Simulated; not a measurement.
# BrLuO4Bi2, a composed functional: a self-consistent calculation at fixed positions

Program: an electronic-structure code (development build), plane waves with its own PAW datasets. The cell is a known structure type with other elements put in, then strained and with its atoms displaced. It was generated, and needn't be a real material.

## Input

Lengths are in Å, energies in eV and positions fractional. Keys for the starting density, mixing and convergence are left out.

```yaml
crystal:
  lattice:
    - [3.88177, 0.014816, -0.011495]
    - [0.014816, 3.869203, 0.020289]
    - [-0.026627, 0.046997, 8.96681]
  atoms:
    - { symbol: Br, position: [0.004651, 0.991504, 0.510098] }
    - { symbol: Lu, position: [0.008073, 0.982194, 0.987972] }
    - { symbol: O, position: [0.474296, 0.984009, 0.843196] }
    - { symbol: O, position: [0.983291, 0.477902, 0.858754] }
    - { symbol: O, position: [0.493071, 0.994612, 0.15614] }
    - { symbol: O, position: [0.980419, 0.493715, 0.156318] }
    - { symbol: Bi, position: [0.5109, 0.496055, 0.714866] }
    - { symbol: Bi, position: [0.494142, 0.502312, 0.289274] }
kpoints:
  mp_grid: { grid: [5, 5, 2], shift: [0.5, 0.0, 0.5] }
magnetization:
  spin_polarized: false
scf:
  occupations: { method: cold, width: 0.0401 }
  lower_state_search: "off"
hamiltonian:
  pseudopotentials: { kind: paw }
  xc: { exchange: r2scan, correlation: pbesol }
basis:
  ecutwfc: 500
```

## Result

- Free energy: -44692.6426 eV per cell, -5586.5803 eV per atom (its zero depends on the PAW datasets)
- Energy extrapolated to zero smearing: -44692.6426 eV per cell
- Valence electrons: 86
- k-points at the start of the run: 25
- Spin: not polarised

Electrons near each atom are the smooth valence density's integral over a sphere (radii in Å: Br 1.40, Lu 1.40, O 0.95, Bi 1.40). The spheres may overlap, only waves up to 11 Å⁻¹ are summed, and the values aren't ionic charges.

| Atom | Electrons |
|---|---|
| Br 1 | 6.17 |
| Lu 2 | 22.87 |
| O 3 | 5.75 |
| O 4 | 5.75 |
| O 5 | 5.70 |
| O 6 | 5.70 |
| Bi 7 | 12.64 |
| Bi 8 | 12.65 |

Long-wave Fourier components of the smooth valence density, as its integral over the cell times exp(-iG·r), in electrons:

| h k l | d, Å | Re | Im |
|---|---|---|---|
| 0 0 1 | 8.966 | 24.4 | 1.89 |
| 0 0 2 | 4.483 | -1.42 | 3.22 |
| 1 0 0 | 3.882 | 4.21 | -0.69 |
| 0 1 0 | 3.869 | 4.10 | 2.06 |
| 1 0 -1 | 3.570 | 20.0 | -2.14 |
| 0 1 1 | 3.566 | 19.1 | 3.66 |
| 1 0 1 | 3.554 | 19.4 | 0.62 |
| 0 1 -1 | 3.539 | 18.5 | -0.17 |
| 0 0 3 | 2.989 | 6.58 | 5.18 |
| 0 1 2 | 2.944 | 32.0 | 3.63 |
| 1 0 -2 | 2.943 | 33.0 | -3.21 |
| 1 0 2 | 2.926 | 34.8 | 1.07 |
| 0 1 -2 | 2.914 | 32.2 | 0.51 |
| 1 1 0 | 2.751 | 16.1 | -2.27 |

This state isn't known to be the ground state.
